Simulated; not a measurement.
# Te16Cd4Al8, r2SCAN: a self-consistent calculation at fixed positions

Program: an electronic-structure code (development build), plane waves with its own PAW datasets. The cell is a slab in vacuum. It was generated, and needn't be a real material.

## Input

Lengths are in Å, energies in eV and positions fractional. Keys for the starting density, mixing and convergence are left out.

```yaml
crystal:
  lattice:
    - [5.664172, 0.0, 0.0]
    - [-0.293283, 6.128246, 0.0]
    - [0.0, 0.0, 40.14720149]
  atoms:
    - { symbol: Te, position: [0.54423, 0.554928, 0.24992344] }
    - { symbol: Te, position: [4.5e-05, 0.054958, 0.40456337] }
    - { symbol: Te, position: [0.421595, 0.524476, 0.55652315] }
    - { symbol: Te, position: [0.881795, 0.053652, 0.70608386] }
    - { symbol: Te, position: [0.002969, 0.558758, 0.32279334] }
    - { symbol: Te, position: [0.433411, 0.052722, 0.4795816] }
    - { symbol: Te, position: [0.894527, 0.545296, 0.63014437] }
    - { symbol: Te, position: [0.352484, 0.044489, 0.78827914] }
    - { symbol: Te, position: [0.039039, 0.052723, 0.24981322] }
    - { symbol: Te, position: [0.478467, 0.560528, 0.40293856] }
    - { symbol: Te, position: [0.922364, 0.037236, 0.55797069] }
    - { symbol: Te, position: [0.365282, 0.523738, 0.70719522] }
    - { symbol: Te, position: [0.509526, 0.055373, 0.32910058] }
    - { symbol: Te, position: [0.958935, 0.539265, 0.48057908] }
    - { symbol: Te, position: [0.390614, 0.040518, 0.63197032] }
    - { symbol: Te, position: [0.861492, 0.527402, 0.78601691] }
    - { symbol: Cd, position: [0.286064, 0.328427, 0.28756298] }
    - { symbol: Cd, position: [0.718323, 0.812005, 0.44470946] }
    - { symbol: Cd, position: [0.156488, 0.296512, 0.5917976] }
    - { symbol: Cd, position: [0.609211, 0.804684, 0.74475578] }
    - { symbol: Al, position: [0.808797, 0.313009, 0.21172086] }
    - { symbol: Al, position: [0.259227, 0.815258, 0.3653477] }
    - { symbol: Al, position: [0.683165, 0.313297, 0.51731851] }
    - { symbol: Al, position: [0.135755, 0.804744, 0.67193915] }
    - { symbol: Al, position: [0.790241, 0.808264, 0.28690994] }
    - { symbol: Al, position: [0.214493, 0.292358, 0.44118247] }
    - { symbol: Al, position: [0.642991, 0.801414, 0.5930697] }
    - { symbol: Al, position: [0.132476, 0.302901, 0.74982214] }
kpoints:
  mp_grid: { grid: [3, 3, 1], shift: [0.0, 0.0, 0.0] }
magnetization:
  spin_polarized: false
scf:
  occupations: { method: fermi_dirac }
  lower_state_search: "off"
hamiltonian:
  pseudopotentials: { kind: paw }
  xc: r2scan
efield:
  axis: 3
  dipole_correction: true
basis:
  ecutwfc: 500
```

## Result

- Free energy: -149320.2832 eV per cell, -5332.8673 eV per atom (its zero depends on the PAW datasets)
- Energy extrapolated to zero smearing: -149320.1534 eV per cell
- Valence electrons: 360
- k-points at the start of the run: 5
- Spin: not polarised

Electrons near each atom are the smooth valence density's integral over a sphere (radii in Å: Te 1.40, Cd 1.40, Al 1.40). The spheres may overlap, only waves up to 11 Å⁻¹ are summed, and the values aren't ionic charges.

| Atom | Electrons |
|---|---|
| Te 1 | 14.36 |
| Te 2 | 14.37 |
| Te 3 | 14.40 |
| Te 4 | 14.27 |
| Te 5 | 14.32 |
| Te 6 | 14.32 |
| Te 7 | 14.25 |
| Te 8 | 14.07 |
| Te 9 | 14.32 |
| Te 10 | 14.30 |
| Te 11 | 14.36 |
| Te 12 | 14.30 |
| Te 13 | 14.26 |
| Te 14 | 14.30 |
| Te 15 | 14.29 |
| Te 16 | 14.08 |
| Cd 17 | 19.05 |
| Cd 18 | 18.97 |
| Cd 19 | 19.19 |
| Cd 20 | 18.89 |
| Al 21 | 1.80 |
| Al 22 | 2.15 |
| Al 23 | 2.13 |
| Al 24 | 2.12 |
| Al 25 | 2.22 |
| Al 26 | 2.29 |
| Al 27 | 2.17 |
| Al 28 | 2.16 |

Long-wave Fourier components of the smooth valence density, as the integral over the cell of the density times exp(-iG·r), in electrons:

| h k l | d, Å | Re | Im |
|---|---|---|---|
| 0 0 1 | 40.147 | -177 | 17.1 |
| 0 0 2 | 20.074 | -59.9 | 9.98 |
| 0 0 3 | 13.382 | 31.0 | -5.94 |
| 0 0 4 | 10.037 | 53.7 | -23.6 |
| 0 0 5 | 8.029 | 8.06 | -8.86 |
| 0 0 6 | 6.691 | -66.0 | 51.9 |
| 0 1 0 | 6.128 | -1.81 | -4.38 |
| 0 1 1 | 6.058 | -13.1 | 11.1 |
| 0 1 -1 | 6.058 | 11.8 | -5.34 |
| 0 1 2 | 5.861 | -13.0 | 8.08 |
| 0 1 -2 | 5.861 | 23.3 | -3.73 |
| 0 0 7 | 5.735 | 31.9 | -27.7 |
| 1 0 0 | 5.658 | -6.45 | -7.70 |
| 1 0 1 | 5.602 | -13.5 | 2.26 |

This state isn't known to be the ground state.
